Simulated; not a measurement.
# Si2Tb, LDA with spin-orbit coupling: a self-consistent calculation at fixed positions

Program: an electronic-structure code (development build), plane waves with its own PAW datasets. The cell matches entry 4344492 of the Crystallography Open Database, at 0.982 times its volume per atom.

## Input

Lengths are in Å, energies in eV and positions fractional. Keys for the starting density, mixing and convergence are left out.

```yaml
crystal:
  lattice:
    - [3.81705256, 0.0, 0.0]
    - [-1.90852628, 3.30566692, 0.0]
    - [0.0, 0.0, 4.11525979]
  atoms:
    - { symbol: Si, position: [0.3333, 0.6667, 0.5] }
    - { symbol: Si, position: [0.6666, 0.3333, 0.5] }
    - { symbol: Tb, position: [0.0, 0.0, 0.0], spin: 6, spin_axis: [1.0, 0.0, 0.0] }
kpoints:
  mp_grid: { grid: [5, 5, 5], shift: [0.0, 0.0, 0.0] }
magnetization:
  noncollinear: true
  spin_orbit: true
scf:
  occupations: { method: fermi_dirac, width: 0.0119 }
hamiltonian:
  pseudopotentials: { kind: paw_fr }
  xc: lda
basis:
  ecutwfc: 420
```

## Result

- Free energy: -10963.5550 eV per cell, -3654.5183 eV per atom (its zero depends on the PAW datasets)
- Energy extrapolated to zero smearing: -10963.5520 eV per cell
- Valence electrons: 27
- k-points at the start of the run: 35
- Spin: spinor wavefunctions
- Total spin moment of the cell: about (5.6, 0.0, 0.0) μB

Electrons near each atom are the smooth valence density's integral over a sphere (radii in Å: Si 1.40, Tb 1.40). The spheres may overlap, only waves up to 11 Å⁻¹ are summed, and the values aren't ionic charges. The spin moments are the program's own, under a smooth weight round each atom that overlaps its neighbours', so an atom can show some of a neighbour's spin and they needn't add up to the total.

| Atom | Electrons | Spin moment (x, y, z), μB |
|---|---|---|
| Si 1 | 3.98 | -0.04, 0.00, 0.00 |
| Si 2 | 3.98 | -0.04, 0.00, 0.00 |
| Tb 3 | 16.93 | 5.48, 0.00, 0.00 |

Long-wave Fourier components of the smooth valence density, as its integral over the cell times exp(-iG·r), in electrons:

| h k l | d, Å | Re | Im |
|---|---|---|---|
| 0 0 1 | 4.115 | 10.0 | 0.00 |
| 0 1 0 | 3.306 | 11.0 | 0.00 |
| 1 0 0 | 3.306 | 11.0 | 0.00 |
| 1 -1 0 | 3.306 | 11.0 | 0.00 |
| 0 1 1 | 2.577 | 10.7 | 0.00 |
| 0 1 -1 | 2.577 | 10.7 | 0.00 |
| 1 0 1 | 2.577 | 10.7 | 0.00 |
| 1 0 -1 | 2.577 | 10.7 | 0.00 |
| 1 -1 1 | 2.577 | 10.7 | 0.00 |
| 1 -1 -1 | 2.577 | 10.7 | 0.00 |
| 0 0 2 | 2.058 | 8.05 | 0.00 |
| 1 1 0 | 1.909 | 7.03 | 0.00 |
| 1 -2 0 | 1.909 | 7.03 | 0.00 |
| 2 -1 0 | 1.909 | 7.04 | 0.00 |

This state isn't known to be the ground state. An open f shell has many self-consistent states, and a run often ends in a higher one.
